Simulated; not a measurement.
# Si2Ca2, r2SCAN: a self-consistent calculation at fixed positions

Program: an electronic-structure code (development build), plane waves with its own PAW datasets. The cell matches entry 1537395 of the Crystallography Open Database, at 0.998 times its volume per atom.

## Input

Lengths are in Å, energies in eV and positions fractional. Keys for the starting density, mixing and convergence are left out.

```yaml
crystal:
  lattice:
    - [-3.90753331, 0.0, 0.0]
    - [0.0, -2.29355216, 5.39409489]
    - [0.0, 2.29355216, 5.39409489]
  atoms:
    - { symbol: Si, position: [0.75, 0.07, 0.07] }
    - { symbol: Si, position: [0.25, 0.93, 0.93] }
    - { symbol: Ca, position: [0.75, 0.36, 0.36] }
    - { symbol: Ca, position: [0.25, 0.64, 0.64] }
kpoints:
  mp_grid: { grid: [5, 4, 4], shift: [0.0, 0.0, 0.0] }
magnetization:
  spin_polarized: false
scf:
  occupations: { method: fermi_dirac }
  lower_state_search: "off"
hamiltonian:
  pseudopotentials: { kind: paw }
  xc: r2scan
basis:
  ecutwfc: 500
```

## Result

- Free energy: -4923.9297 eV per cell, -1230.9824 eV per atom (its zero depends on the PAW datasets)
- Energy extrapolated to zero smearing: -4923.9071 eV per cell
- Valence electrons: 28
- k-points at the start of the run: 21
- Spin: not polarised

Electrons near each atom are the smooth valence density's integral over a sphere (radii in Å: Si 1.40, Ca 1.40). The spheres may overlap, only waves up to 11 Å⁻¹ are summed, and the values aren't ionic charges.

| Atom | Electrons |
|---|---|
| Si 1 | 3.32 |
| Si 2 | 3.32 |
| Ca 3 | 8.44 |
| Ca 4 | 8.44 |

Long-wave Fourier components of the smooth valence density, as its integral over the cell times exp(-iG·r), in electrons:

| h k l | d, Å | Re | Im |
|---|---|---|---|
| 0 1 1 | 5.394 | 0.60 | 0.00 |
| 0 0 1 | 4.221 | -5.16 | 0.00 |
| 0 1 0 | 4.221 | -5.16 | 0.00 |
| 1 1 1 | 3.164 | -9.31 | 0.00 |
| 1 -1 -1 | 3.164 | 9.31 | 0.00 |
| 1 0 1 | 2.868 | 9.15 | 0.00 |
| 1 0 -1 | 2.868 | -9.15 | 0.00 |
| 1 1 0 | 2.868 | 9.15 | 0.00 |
| 1 -1 0 | 2.868 | -9.15 | 0.00 |
| 0 1 2 | 2.830 | 9.74 | 0.00 |
| 0 2 1 | 2.830 | 9.74 | 0.00 |
| 0 2 2 | 2.697 | -9.96 | 0.00 |
| 0 1 -1 | 2.294 | 8.92 | 0.00 |
| 1 1 2 | 2.292 | 4.58 | 0.00 |

This state isn't known to be the ground state.
